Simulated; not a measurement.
# Lu2Si2O7F, a composed functional: a self-consistent calculation at fixed positions

Program: an electronic-structure code (development build), plane waves with its own PAW datasets. The cell is a crystal's, with a point defect. It was generated, and needn't be a real material.

## Input

Lengths are in Å, energies in eV and positions fractional. Keys for the starting density, mixing and convergence are left out.

```yaml
crystal:
  lattice:
    - [3.605516, 4.584457, -0.009116]
    - [3.523862, -4.521962, -0.14443]
    - [1.136551, -0.061537, -4.761088]
  atoms:
    - { symbol: Lu, position: [0.312531, 0.689137, 0.984178] }
    - { symbol: Lu, position: [0.702737, 0.320265, 0.009785] }
    - { symbol: Si, position: [0.210416, 0.239222, 0.589274] }
    - { symbol: Si, position: [0.772929, 0.775252, 0.411472] }
    - { symbol: O, position: [0.992459, 0.00474, 0.501997] }
    - { symbol: O, position: [0.384713, 0.385441, 0.27126] }
    - { symbol: O, position: [0.629605, 0.625414, 0.716084] }
    - { symbol: O, position: [0.389491, 0.074577, 0.798132] }
    - { symbol: O, position: [0.914439, 0.630975, 0.222542] }
    - { symbol: O, position: [0.603932, 0.917791, 0.20567] }
    - { symbol: O, position: [0.084062, 0.385351, 0.777805] }
    - { symbol: F, position: [0.164145, 0.161369, 0.18719] }
kpoints:
  mp_grid: { grid: [3, 4, 4], shift: [0.0, 0.0, 0.0] }
magnetization:
  spin_polarized: false
scf:
  occupations: { method: fermi_dirac }
  lower_state_search: "off"
hamiltonian:
  pseudopotentials: { kind: paw }
  xc: { exchange: { rpbe: 0.61, pbe: 0.39 }, correlation: pbe }
basis:
  ecutwfc: 420
```

## Result

- Free energy: -35553.0870 eV per cell, -2962.7573 eV per atom (its zero depends on the PAW datasets)
- Energy extrapolated to zero smearing: -35553.0190 eV per cell
- Valence electrons: 107
- k-points at the start of the run: 26
- Spin: not polarised

Electrons near each atom are the smooth valence density's integral over a sphere (radii in Å: Lu 1.40, Si 1.40, O 0.95, F 0.96). The spheres may overlap, only waves up to 11 Å⁻¹ are summed, and the values aren't ionic charges.

| Atom | Electrons |
|---|---|
| Lu 1 | 22.92 |
| Lu 2 | 22.86 |
| Si 3 | 5.98 |
| Si 4 | 6.51 |
| O 5 | 5.81 |
| O 6 | 5.87 |
| O 7 | 5.90 |
| O 8 | 5.72 |
| O 9 | 5.83 |
| O 10 | 5.77 |
| O 11 | 5.88 |
| F 12 | 6.76 |

Long-wave Fourier components of the smooth valence density, as its integral over the cell times exp(-iG·r), in electrons:

| h k l | d, Å | Re | Im |
|---|---|---|---|
| 1 0 0 | 5.563 | -12.0 | -4.32 |
| 0 1 0 | 5.434 | -14.0 | -4.19 |
| 0 0 1 | 4.734 | 38.1 | -5.09 |
| 1 -1 0 | 4.551 | -10.5 | 0.94 |
| 0 1 1 | 4.030 | -18.2 | -4.84 |
| 1 0 1 | 3.990 | -12.9 | -4.66 |
| 1 1 0 | 3.449 | 17.6 | -7.99 |
| 1 -1 -1 | 3.332 | -31.2 | 6.00 |
| 1 0 -1 | 3.314 | -19.1 | 0.44 |
| 0 1 -1 | 3.237 | -14.1 | 1.32 |
| 1 -1 1 | 3.232 | -36.0 | -6.34 |
| 1 1 1 | 3.200 | 35.8 | -2.13 |
| 2 -1 0 | 2.803 | 30.5 | -5.35 |
| 2 0 0 | 2.782 | -18.3 | -1.83 |

This state isn't known to be the ground state.
